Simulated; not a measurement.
# Pr4Ge4Fe2, PBE: a self-consistent calculation at fixed positions

Program: an electronic-structure code (development build), plane waves with its own PAW datasets. The cell is a known structure type with other elements put in, at an estimated volume. It was generated, and needn't be a real material.

## Input

Lengths are in Å, energies in eV and positions fractional. Keys for the starting density, mixing and convergence are left out.

```yaml
crystal:
  lattice:
    - [7.374708, 0.0, 0.0]
    - [0.0, 7.374708, 0.0]
    - [0.0, 0.0, 4.343532]
  atoms:
    - { symbol: Pr, position: [0.17829, 0.67829, 0.5] }
    - { symbol: Pr, position: [0.32171, 0.17829, 0.5] }
    - { symbol: Pr, position: [0.82171, 0.32171, 0.5] }
    - { symbol: Pr, position: [0.67829, 0.82171, 0.5] }
    - { symbol: Ge, position: [0.37965, 0.87966, 0.0] }
    - { symbol: Ge, position: [0.12034, 0.37965, 0.0] }
    - { symbol: Ge, position: [0.62035, 0.12034, 0.0] }
    - { symbol: Ge, position: [0.87966, 0.62035, 0.0] }
    - { symbol: Fe, position: [0.0, 0.0, 0.0] }
    - { symbol: Fe, position: [0.5, 0.5, 0.0] }
kpoints:
  mp_grid: { grid: [3, 3, 4], shift: [0.0, 0.0, 0.0] }
magnetization:
  spin_polarized: false
scf:
  occupations: { method: fermi_dirac }
  lower_state_search: "off"
hamiltonian:
  pseudopotentials: { kind: paw }
  xc: pbe
basis:
  ecutwfc: 420
```

## Result

- Free energy: -53880.1332 eV per cell, -5388.0133 eV per atom (its zero depends on the PAW datasets)
- Energy extrapolated to zero smearing: -53879.2183 eV per cell
- Valence electrons: 140
- k-points at the start of the run: 9
- Spin: not polarised

Electrons near each atom are the smooth valence density's integral over a sphere (radii in Å: Pr 1.40, Ge 1.40, Fe 1.40). The spheres may overlap, only waves up to 11 Å⁻¹ are summed, and the values aren't ionic charges.

| Atom | Electrons |
|---|---|
| Pr 1 | 10.41 |
| Pr 2 | 10.41 |
| Pr 3 | 10.41 |
| Pr 4 | 10.41 |
| Ge 5 | 13.02 |
| Ge 6 | 13.02 |
| Ge 7 | 13.02 |
| Ge 8 | 13.02 |
| Fe 9 | 15.07 |
| Fe 10 | 15.07 |

Long-wave Fourier components of the smooth valence density, as its integral over the cell times exp(-iG·r), in electrons:

| h k l | d, Å | Re | Im |
|---|---|---|---|
| 1 1 0 | 5.215 | -4.60 | 0.00 |
| 1 -1 0 | 5.215 | -4.60 | 0.00 |
| 0 0 1 | 4.343 | 39.5 | 0.00 |
| 0 2 0 | 3.687 | 10.1 | 0.00 |
| 2 0 0 | 3.687 | 10.1 | 0.00 |
| 1 1 1 | 3.337 | 7.40 | 0.00 |
| 1 1 -1 | 3.337 | 7.40 | 0.00 |
| 1 -1 1 | 3.337 | 7.40 | 0.00 |
| 1 -1 -1 | 3.337 | 7.40 | 0.00 |
| 1 2 0 | 3.298 | 10.3 | 0.00 |
| 1 -2 0 | 3.298 | -10.3 | 0.00 |
| 2 1 0 | 3.298 | -10.3 | 0.00 |
| 2 -1 0 | 3.298 | 10.3 | 0.00 |
| 0 2 1 | 2.811 | 36.5 | 0.00 |

This state isn't known to be the ground state.
